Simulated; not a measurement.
# C2NH7, PBE: a self-consistent calculation at fixed positions

Program: an electronic-structure code (development build), plane waves with its own PAW datasets. The system is an isolated atom, molecule or cluster in a periodic box.

## Input

Lengths are in Å, energies in eV and positions fractional. Keys for the starting density, mixing and convergence are left out.

```yaml
crystal:
  lattice:
    - [12.713786, 0.0, 0.0]
    - [0.0, 11.975256, 0.0]
    - [0.0, 0.0, 13.225027]
  atoms:
    - { symbol: C, position: [0.544016659, 0.535565017, 0.566102587] }
    - { symbol: "N", position: [0.452958083, 0.570037254, 0.50366343] }
    - { symbol: C, position: [0.451042316, 0.491163369, 0.419350183] }
    - { symbol: H, position: [0.548276628, 0.591510045, 0.630112537] }
    - { symbol: H, position: [0.615238771, 0.542542587, 0.519943659] }
    - { symbol: H, position: [0.533705248, 0.451806799, 0.591907883] }
    - { symbol: H, position: [0.386138473, 0.551195336, 0.546958365] }
    - { symbol: H, position: [0.522309156, 0.497150716, 0.374953527] }
    - { symbol: H, position: [0.384761229, 0.511312144, 0.369887463] }
    - { symbol: H, position: [0.442662891, 0.408489955, 0.444959335] }
kpoints:
  mp_grid: { grid: [1, 1, 1], shift: [0.0, 0.0, 0.0] }
magnetization:
  spin_polarized: false
scf:
  occupations: { method: fermi_dirac }
  lower_state_search: "off"
hamiltonian:
  pseudopotentials: { kind: paw }
  xc: pbe
basis:
  ecutwfc: 420
```

## Result

- Free energy: -998.2049 eV per cell, -99.8205 eV per atom (its zero depends on the PAW datasets)
- Energy extrapolated to zero smearing: -998.2049 eV per cell
- Valence electrons: 20
- k-points at the start of the run: 1
- Spin: not polarised

Electrons near each atom are the smooth valence density's integral over a sphere (radii in Å: C 1.06, N 1.02, H 0.66). The spheres may overlap, only waves up to 11 Å⁻¹ are summed, and the values aren't ionic charges.

| Atom | Electrons |
|---|---|
| C 1 | 4.72 |
| N 2 | 5.43 |
| C 3 | 4.77 |
| H 4 | 0.89 |
| H 5 | 0.88 |
| H 6 | 0.92 |
| H 7 | 0.92 |
| H 8 | 0.89 |
| H 9 | 0.88 |
| H 10 | 0.94 |

Long-wave Fourier components of the smooth valence density, as its integral over the cell times exp(-iG·r), in electrons:

| h k l | d, Å | Re | Im |
|---|---|---|---|
| 0 0 1 | 13.225 | -17.5 | -0.33 |
| 1 0 0 | 12.714 | -18.1 | -1.88 |
| 0 1 0 | 11.975 | -18.3 | 3.14 |
| 1 0 1 | 9.165 | 14.2 | 1.95 |
| 1 0 -1 | 9.165 | 17.6 | 1.48 |
| 0 1 1 | 8.877 | 15.1 | -2.47 |
| 0 1 -1 | 8.877 | 17.0 | -3.36 |
| 1 1 0 | 8.717 | 16.7 | -1.13 |
| 1 -1 0 | 8.717 | 16.4 | 4.51 |
| 1 1 1 | 7.278 | -12.3 | 0.70 |
| 1 1 -1 | 7.278 | -17.1 | 1.52 |
| 1 -1 1 | 7.278 | -13.6 | -4.41 |
| 1 -1 -1 | 7.278 | -15.0 | -3.86 |
| 0 0 2 | 6.612 | 11.6 | 0.19 |

This state isn't known to be the ground state.
